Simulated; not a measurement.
# YbPd2Si2, r2SCAN: a self-consistent calculation at fixed positions

Program: an electronic-structure code (development build), plane waves with its own PAW datasets. The cell is a crystal's, with a point defect. It was generated, and needn't be a real material.

## Input

Lengths are in Å, energies in eV and positions fractional. Keys for the starting density, mixing and convergence are left out.

```yaml
crystal:
  lattice:
    - [-0.031792, 4.293619, 0.071126]
    - [4.2626, -0.031792, -0.009465]
    - [2.126806, 2.045231, -4.934919]
  atoms:
    - { symbol: Yb, position: [0.730854, 0.235206, 0.524415] }
    - { symbol: Pd, position: [0.233186, 0.710196, 0.496624] }
    - { symbol: Pd, position: [0.97967, 0.977784, 0.032111] }
    - { symbol: Si, position: [0.375816, 0.334266, 0.249199] }
    - { symbol: Si, position: [0.631076, 0.641983, 0.705275] }
kpoints:
  mp_grid: { grid: [5, 5, 4], shift: [0.5, 0.0, 0.0] }
magnetization:
  spin_polarized: false
scf:
  occupations: { method: fermi_dirac }
  lower_state_search: standard
hamiltonian:
  pseudopotentials: { kind: paw }
  xc: r2scan
basis:
  ecutwfc: 500
```

## Result

- Free energy: -29053.1059 eV per cell, -5810.6212 eV per atom (its zero depends on the PAW datasets)
- Energy extrapolated to zero smearing: -29053.0367 eV per cell
- Valence electrons: 68
- k-points at the start of the run: 51
- Spin: not polarised

Electrons near each atom are the smooth valence density's integral over a sphere (radii in Å: Yb 1.40, Pd 1.40, Si 1.40). The spheres may overlap, only waves up to 11 Å⁻¹ are summed, and the values aren't ionic charges.

| Atom | Electrons |
|---|---|
| Yb 1 | 22.67 |
| Pd 2 | 17.60 |
| Pd 3 | 16.99 |
| Si 4 | 3.42 |
| Si 5 | 3.84 |

Long-wave Fourier components of the smooth valence density, as its integral over the cell times exp(-iG·r), in electrons:

| h k l | d, Å | Re | Im |
|---|---|---|---|
| 0 0 1 | 4.964 | -21.2 | -0.34 |
| 1 0 0 | 3.989 | 10.3 | 6.83 |
| 0 1 1 | 3.922 | 15.9 | 3.97 |
| 0 1 0 | 3.911 | 9.88 | -3.55 |
| 1 0 1 | 3.892 | 9.15 | -6.42 |
| 1 -1 0 | 3.047 | -14.2 | 0.90 |
| 1 1 1 | 3.002 | -13.5 | -4.14 |
| 1 0 -1 | 2.664 | 14.4 | -1.01 |
| 1 -1 -1 | 2.628 | 35.1 | 2.96 |
| 0 1 2 | 2.619 | 4.86 | -7.25 |
| 0 1 -1 | 2.609 | 9.60 | 7.98 |
| 1 1 0 | 2.593 | 33.7 | 9.38 |
| 1 0 2 | 2.579 | 15.2 | 2.06 |
| 1 -1 1 | 2.566 | 34.2 | -5.24 |

This state isn't known to be the ground state.
